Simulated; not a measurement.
# B8Li4Ca4, r2SCAN: a self-consistent calculation at fixed positions

Program: an electronic-structure code (development build), plane waves with its own PAW datasets. The cell is a known structure type with other elements put in, at an estimated volume. It was generated, and needn't be a real material.

## Input

Lengths are in Å, energies in eV and positions fractional. Keys for the starting density, mixing and convergence are left out.

```yaml
crystal:
  lattice:
    - [7.193014, 0.0, 0.0]
    - [0.0, 3.425245, 0.0]
    - [0.0, 0.0, 9.635754]
  atoms:
    - { symbol: B, position: [0.23, 0.25, 0.431] }
    - { symbol: B, position: [0.27, 0.75, 0.931] }
    - { symbol: B, position: [0.73, 0.25, 0.069] }
    - { symbol: B, position: [0.77, 0.75, 0.569] }
    - { symbol: Li, position: [0.998, 0.25, 0.613] }
    - { symbol: Li, position: [0.502, 0.75, 0.113] }
    - { symbol: Li, position: [0.498, 0.25, 0.887] }
    - { symbol: Li, position: [0.002, 0.75, 0.387] }
    - { symbol: B, position: [0.664, 0.25, 0.674] }
    - { symbol: B, position: [0.836, 0.75, 0.174] }
    - { symbol: B, position: [0.164, 0.25, 0.826] }
    - { symbol: B, position: [0.336, 0.75, 0.326] }
    - { symbol: Ca, position: [0.135, 0.25, 0.136] }
    - { symbol: Ca, position: [0.365, 0.75, 0.636] }
    - { symbol: Ca, position: [0.635, 0.25, 0.364] }
    - { symbol: Ca, position: [0.865, 0.75, 0.864] }
kpoints:
  mp_grid: { grid: [3, 5, 2], shift: [0.0, 0.5, 0.0] }
magnetization:
  spin_polarized: false
scf:
  occupations: { method: fermi_dirac }
  lower_state_search: "off"
hamiltonian:
  pseudopotentials: { kind: paw }
  xc: r2scan
basis:
  ecutwfc: 500
```

## Result

- Free energy: -9353.3282 eV per cell, -584.5830 eV per atom (its zero depends on the PAW datasets)
- Energy extrapolated to zero smearing: -9353.1901 eV per cell
- Valence electrons: 76
- k-points at the start of the run: 12
- Spin: not polarised

Electrons near each atom are the smooth valence density's integral over a sphere (radii in Å: B 1.15, Li 1.40, Ca 1.40). The spheres may overlap, only waves up to 11 Å⁻¹ are summed, and the values aren't ionic charges.

| Atom | Electrons |
|---|---|
| B 1 | 2.44 |
| B 2 | 2.44 |
| B 3 | 2.44 |
| B 4 | 2.44 |
| Li 5 | 2.95 |
| Li 6 | 2.95 |
| Li 7 | 2.95 |
| Li 8 | 2.95 |
| B 9 | 2.44 |
| B 10 | 2.44 |
| B 11 | 2.44 |
| B 12 | 2.44 |
| Ca 13 | 8.50 |
| Ca 14 | 8.50 |
| Ca 15 | 8.50 |
| Ca 16 | 8.50 |

Long-wave Fourier components of the smooth valence density, as its integral over the cell times exp(-iG·r), in electrons:

| h k l | d, Å | Re | Im |
|---|---|---|---|
| 1 0 1 | 5.764 | 7.81 | 0.00 |
| 1 0 -1 | 5.764 | 7.81 | 0.00 |
| 0 0 2 | 4.818 | -2.12 | 0.00 |
| 1 0 2 | 4.003 | -8.88 | 0.00 |
| 1 0 -2 | 4.003 | 8.88 | 0.00 |
| 2 0 0 | 3.596 | -5.08 | 0.00 |
| 2 0 1 | 3.369 | -14.1 | 0.00 |
| 2 0 -1 | 3.369 | 14.1 | 0.00 |
| 0 1 1 | 3.227 | -9.88 | 0.00 |
| 0 1 -1 | 3.227 | 9.88 | 0.00 |
| 1 1 1 | 2.945 | -8.27 | 0.00 |
| 1 1 -1 | 2.945 | -8.27 | 0.00 |
| 1 -1 1 | 2.945 | 8.27 | 0.00 |
| 1 -1 -1 | 2.945 | 8.27 | 0.00 |

This state isn't known to be the ground state.
